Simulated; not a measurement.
# Sb4Os2, a composed functional: a self-consistent calculation at fixed positions

Program: an electronic-structure code (development build), plane waves with its own PAW datasets. The cell is a slab in vacuum. It was generated, and needn't be a real material.

## Input

Lengths are in Å, energies in eV and positions fractional. Keys for the starting density, mixing and convergence are left out.

```yaml
crystal:
  lattice:
    - [6.636647, 0.0, 0.0]
    - [-0.064716, -5.893283, 0.0]
    - [0.0, 0.0, 14.649535]
  atoms:
    - { symbol: Sb, position: [0.351335, 0.17866, 0.053348] }
    - { symbol: Sb, position: [0.639467, 0.827138, 0.060407] }
    - { symbol: Sb, position: [0.134737, 0.687974, 0.163332] }
    - { symbol: Sb, position: [0.852593, 0.315324, 0.163113] }
    - { symbol: Os, position: [0.996872, 0.005127, 0.055131] }
    - { symbol: Os, position: [0.498897, 0.495861, 0.164361] }
kpoints:
  mp_grid: { grid: [3, 3, 1], shift: [0.5, 0.5, 0.0] }
magnetization:
  spin_polarized: false
scf:
  occupations: { method: fermi_dirac, width: 0.0365 }
  lower_state_search: "off"
hamiltonian:
  pseudopotentials: { kind: paw }
  xc:
    exchange: { pbe: { weight: 1.0, kappa: 0.496, mu: 0.2413 } }
    correlation: pbe
basis:
  ecutwfc: 420
```

## Result

- Free energy: -48757.8547 eV per cell, -8126.3091 eV per atom (its zero depends on the PAW datasets)
- Energy extrapolated to zero smearing: -48757.8503 eV per cell
- Valence electrons: 92
- k-points at the start of the run: 5
- Spin: not polarised

Electrons near each atom are the smooth valence density's integral over a sphere (radii in Å: Sb 1.40, Os 1.40). The spheres may overlap, only waves up to 11 Å⁻¹ are summed, and the values aren't ionic charges.

| Atom | Electrons |
|---|---|
| Sb 1 | 13.16 |
| Sb 2 | 13.15 |
| Sb 3 | 13.11 |
| Sb 4 | 13.15 |
| Os 5 | 14.82 |
| Os 6 | 14.74 |

Long-wave Fourier components of the smooth valence density, as its integral over the cell times exp(-iG·r), in electrons:

| h k l | d, Å | Re | Im |
|---|---|---|---|
| 0 0 1 | 14.649 | 65.1 | -53.8 |
| 0 0 2 | 7.325 | 12.1 | -63.5 |
| 1 0 0 | 6.636 | 0.38 | 0.37 |
| 1 0 1 | 6.045 | 0.30 | -1.17 |
| 1 0 -1 | 6.045 | -1.32 | 1.10 |
| 0 1 0 | 5.893 | 1.52 | -0.90 |
| 0 1 1 | 5.468 | 11.1 | 10.3 |
| 0 1 -1 | 5.468 | 11.1 | -12.2 |
| 1 0 2 | 4.918 | -1.20 | -1.50 |
| 1 0 -2 | 4.918 | -3.14 | -0.26 |
| 0 0 3 | 4.883 | -18.8 | -34.2 |
| 0 1 2 | 4.592 | 27.4 | 3.18 |
| 0 1 -2 | 4.592 | 27.2 | -5.12 |
| 1 -1 0 | 4.431 | 12.2 | -0.26 |

This state isn't known to be the ground state.
